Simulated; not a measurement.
# SLa, PBE with spin-orbit coupling: a self-consistent calculation at fixed positions

Program: an electronic-structure code (development build), plane waves with its own PAW datasets. The cell matches entry 1538732 of the Crystallography Open Database, at 1.026 times its volume per atom.

## Input

Lengths are in Å, energies in eV and positions fractional. Keys for the starting density, mixing and convergence are left out.

```yaml
crystal:
  lattice:
    - [0.0, 2.918839, 2.918839]
    - [2.918839, 0.0, 2.918839]
    - [2.918839, 2.918839, 0.0]
  atoms:
    - { symbol: S, position: [0.5, 0.5, 0.5] }
    - { symbol: La, position: [0.0, 0.0, 0.0] }
kpoints:
  mp_grid: { grid: [5, 5, 5], shift: [0.0, 0.0, 0.0] }
magnetization:
  noncollinear: true
  spin_orbit: true
scf:
  occupations: { method: fermi_dirac }
hamiltonian:
  pseudopotentials: { kind: paw_fr }
  xc: pbe
basis:
  ecutwfc: 420
```

## Result

- Free energy: -7161.8467 eV per cell, -3580.9233 eV per atom (its zero depends on the PAW datasets)
- Energy extrapolated to zero smearing: -7161.8286 eV per cell
- Valence electrons: 17
- k-points at the start of the run: 10
- Spin: spinor wavefunctions, with every site's spin moment under 0.01 μB

Electrons near each atom are the smooth valence density's integral over a sphere (radii in Å: S 1.32, La 1.40). The spheres may overlap, only waves up to 11 Å⁻¹ are summed, and the values aren't ionic charges.

| Atom | Electrons |
|---|---|
| S 1 | 5.46 |
| La 2 | 8.26 |

Long-wave Fourier components of the smooth valence density, as its integral over the cell times exp(-iG·r), in electrons:

| h k l | d, Å | Re | Im |
|---|---|---|---|
| 0 0 1 | 3.370 | 1.62 | 0.00 |
| 0 1 0 | 3.370 | 1.62 | 0.00 |
| 1 0 0 | 3.370 | 1.62 | 0.00 |
| 1 1 1 | 3.370 | 1.62 | 0.00 |
| 0 1 1 | 2.919 | 6.36 | 0.00 |
| 1 0 1 | 2.919 | 6.36 | 0.00 |
| 1 1 0 | 2.919 | 6.36 | 0.00 |
| 0 1 -1 | 2.064 | 2.52 | 0.00 |
| 1 0 -1 | 2.064 | 2.52 | 0.00 |
| 1 1 2 | 2.064 | 2.52 | 0.00 |
| 1 2 1 | 2.064 | 2.52 | 0.00 |
| 1 -1 0 | 2.064 | 2.52 | 0.00 |
| 2 1 1 | 2.064 | 2.52 | 0.00 |
| 0 1 2 | 1.760 | 0.46 | 0.00 |

This state isn't known to be the ground state.
